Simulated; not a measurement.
# PdHf, r2SCAN: a self-consistent calculation at fixed positions

Program: an electronic-structure code (development build), plane waves with its own PAW datasets. The cell is a known structure type with other elements put in, at an estimated volume. It was generated, and needn't be a real material.

## Input

Lengths are in Å, energies in eV and positions fractional. Keys for the starting density, mixing and convergence are left out.

```yaml
crystal:
  lattice:
    - [3.28098789, 0.0, 0.0]
    - [0.0, 3.28098789, 0.0]
    - [0.0, 0.0, 3.28098789]
  atoms:
    - { symbol: Pd, position: [0.5, 0.5, 0.5] }
    - { symbol: Hf, position: [0.0, 0.0, 0.0] }
kpoints:
  mp_grid: { grid: [6, 6, 6], shift: [0.0, 0.0, 0.0] }
magnetization:
  spin_polarized: false
scf:
  occupations: { method: fermi_dirac }
  lower_state_search: "off"
hamiltonian:
  pseudopotentials: { kind: paw }
  xc: r2scan
basis:
  ecutwfc: 500
```

## Result

- Free energy: -22719.9795 eV per cell, -11359.9897 eV per atom (its zero depends on the PAW datasets)
- Energy extrapolated to zero smearing: -22719.9387 eV per cell
- Valence electrons: 44
- k-points at the start of the run: 20
- Spin: not polarised

Electrons near each atom are the smooth valence density's integral over a sphere (radii in Å: Pd 1.40, Hf 1.40). The spheres may overlap, only waves up to 11 Å⁻¹ are summed, and the values aren't ionic charges.

| Atom | Electrons |
|---|---|
| Pd 1 | 17.55 |
| Hf 2 | 23.95 |

Long-wave Fourier components of the smooth valence density, as the integral over the cell of the density times exp(-iG·r), in electrons:

| h k l | d, Å | Re | Im |
|---|---|---|---|
| 0 0 1 | 3.281 | 5.86 | 0.00 |
| 0 1 0 | 3.281 | 5.86 | 0.00 |
| 1 0 0 | 3.281 | 5.86 | 0.00 |
| 0 1 1 | 2.320 | 23.2 | 0.00 |
| 0 1 -1 | 2.320 | 23.2 | 0.00 |
| 1 0 1 | 2.320 | 23.2 | 0.00 |
| 1 0 -1 | 2.320 | 23.2 | 0.00 |
| 1 1 0 | 2.320 | 23.2 | 0.00 |
| 1 -1 0 | 2.320 | 23.2 | 0.00 |
| 1 1 1 | 1.894 | 4.72 | 0.00 |
| 1 1 -1 | 1.894 | 4.72 | 0.00 |
| 1 -1 1 | 1.894 | 4.72 | 0.00 |
| 1 -1 -1 | 1.894 | 4.72 | 0.00 |
| 0 0 2 | 1.641 | 14.4 | 0.00 |

This state isn't known to be the ground state.
